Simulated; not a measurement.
# Pb2Ta2P2, PBE: a self-consistent calculation at fixed positions

Program: an electronic-structure code (development build), plane waves with its own PAW datasets. The cell is a known structure type with other elements put in, at an estimated volume. It was generated, and needn't be a real material.

## Input

Lengths are in Å, energies in eV and positions fractional. Keys for the starting density, mixing and convergence are left out.

```yaml
crystal:
  lattice:
    - [4.416035, 0.0, 0.0]
    - [0.0, 4.416035, 0.0]
    - [0.0, 0.0, 7.364535]
  atoms:
    - { symbol: Pb, position: [0.0, 0.0, 0.0] }
    - { symbol: Pb, position: [0.5, 0.5, 0.0] }
    - { symbol: Ta, position: [0.5, 0.0, 0.659] }
    - { symbol: Ta, position: [0.0, 0.5, 0.341] }
    - { symbol: P, position: [0.5, 0.0, 0.219] }
    - { symbol: P, position: [0.0, 0.5, 0.781] }
kpoints:
  mp_grid: { grid: [4, 4, 3], shift: [0.0, 0.0, 0.0] }
magnetization:
  spin_polarized: false
scf:
  occupations: { method: fermi_dirac, width: 0.1079 }
  lower_state_search: "off"
hamiltonian:
  pseudopotentials: { kind: paw }
  xc: pbe
basis:
  ecutwfc: 420
```

## Result

- Free energy: -45179.4051 eV per cell, -7529.9008 eV per atom (its zero depends on the PAW datasets)
- Energy extrapolated to zero smearing: -45179.2761 eV per cell
- Valence electrons: 64
- k-points at the start of the run: 12
- Spin: not polarised

Electrons near each atom are the smooth valence density's integral over a sphere (radii in Å: Pb 1.40, Ta 1.40, P 1.39). The spheres may overlap, only waves up to 11 Å⁻¹ are summed, and the values aren't ionic charges.

| Atom | Electrons |
|---|---|
| Pb 1 | 12.22 |
| Pb 2 | 12.22 |
| Ta 3 | 10.62 |
| Ta 4 | 10.62 |
| P 5 | 4.37 |
| P 6 | 4.37 |

Long-wave Fourier components of the smooth valence density, as its integral over the cell times exp(-iG·r), in electrons:

| h k l | d, Å | Re | Im |
|---|---|---|---|
| 0 0 1 | 7.364 | 14.1 | 0.00 |
| 0 1 1 | 3.787 | 0.00 | 8.50 |
| 0 1 -1 | 3.787 | 0.00 | -8.50 |
| 1 0 1 | 3.787 | 0.00 | -8.50 |
| 1 0 -1 | 3.787 | 0.00 | 8.50 |
| 0 0 2 | 3.682 | 6.78 | 0.00 |
| 1 1 0 | 3.123 | -1.69 | 0.00 |
| 1 -1 0 | 3.123 | -1.69 | 0.00 |
| 1 1 1 | 2.875 | 20.2 | 0.00 |
| 1 1 -1 | 2.875 | 20.2 | 0.00 |
| 1 -1 1 | 2.875 | 20.2 | 0.00 |
| 1 -1 -1 | 2.875 | 20.2 | 0.00 |
| 0 1 2 | 2.828 | 0.00 | -11.9 |
| 0 1 -2 | 2.828 | 0.00 | 11.9 |

This state isn't known to be the ground state.
